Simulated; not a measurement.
# Co2Si6V2, HSE06: a self-consistent calculation at fixed positions

Program: an electronic-structure code (development build), plane waves with its own PAW datasets. The cell is a known structure type with other elements put in, at an estimated volume. It was generated, and needn't be a real material.

## Input

Lengths are in Å, energies in eV and positions fractional. Keys for the starting density, mixing and convergence are left out.

```yaml
crystal:
  lattice:
    - [3.642095, 0.0, 0.0]
    - [1.821047, -10.512954, 0.0]
    - [0.0, 0.0, -3.570211]
  atoms:
    - { symbol: Co, position: [0.205, 0.59, 0.75] }
    - { symbol: Co, position: [0.795, 0.41, 0.25] }
    - { symbol: Si, position: [0.653, 0.694, 0.75] }
    - { symbol: Si, position: [0.347, 0.306, 0.25] }
    - { symbol: V, position: [0.928, 0.144, 0.75] }
    - { symbol: V, position: [0.072, 0.856, 0.25] }
    - { symbol: Si, position: [0.326, 0.348, 0.75] }
    - { symbol: Si, position: [0.674, 0.652, 0.25] }
    - { symbol: Si, position: [0.525, 0.95, 0.75] }
    - { symbol: Si, position: [0.475, 0.05, 0.25] }
kpoints:
  mp_grid: { grid: [4, 1, 4], shift: [0, 0, 0] }
magnetization:
  spin_polarized: false
scf:
  occupations: { method: fermi_dirac }
hamiltonian:
  pseudopotentials: { kind: paw }
  xc: hse06
basis:
  ecutwfc: 420
```

## Result

The hybrid ran on the mesh above. Its free energy and density were then corrected to a 5×2×5 mesh, by adding the change that a PBE run showed between the two meshes.

- Free energy: -19872.9675 eV per cell, -1987.2968 eV per atom (its zero depends on the PAW datasets)
- Valence electrons: 84
- k-points at the start of the run: 9
- Spin: not polarised

Electrons near each atom are the smooth valence density's integral over a sphere (radii in Å: Co 1.39, Si 1.40, V 1.40). The spheres may overlap, only waves up to 11 Å⁻¹ are summed, and the values aren't ionic charges.

| Atom | Electrons |
|---|---|
| Co 1 | 17.11 |
| Co 2 | 17.11 |
| Si 3 | 4.94 |
| Si 4 | 4.94 |
| V 5 | 11.95 |
| V 6 | 11.95 |
| Si 7 | 4.52 |
| Si 8 | 4.52 |
| Si 9 | 4.07 |
| Si 10 | 4.07 |

Long-wave Fourier components of the smooth valence density, as its integral over the cell times exp(-iG·r), in electrons:

| h k l | d, Å | Re | Im |
|---|---|---|---|
| 0 1 0 | 10.513 | -12.4 | 0.00 |
| 0 2 0 | 5.256 | 6.33 | 0.00 |
| 1 1 0 | 3.589 | 17.7 | 0.00 |
| 1 0 0 | 3.589 | 17.7 | 0.00 |
| 0 3 0 | 3.504 | -5.29 | 0.00 |
| 0 1 1 | 3.381 | -1.59 | 0.00 |
| 0 1 -1 | 3.381 | 1.59 | 0.00 |
| 1 2 0 | 3.232 | -13.0 | 0.00 |
| 1 -1 0 | 3.232 | -13.0 | 0.00 |
| 0 2 1 | 2.953 | 37.0 | 0.00 |
| 0 2 -1 | 2.953 | -37.0 | 0.00 |
| 1 3 0 | 2.753 | 11.5 | 0.00 |
| 1 -2 0 | 2.753 | 11.5 | 0.00 |
| 0 4 0 | 2.628 | -29.0 | 0.00 |

This state isn't known to be the ground state.
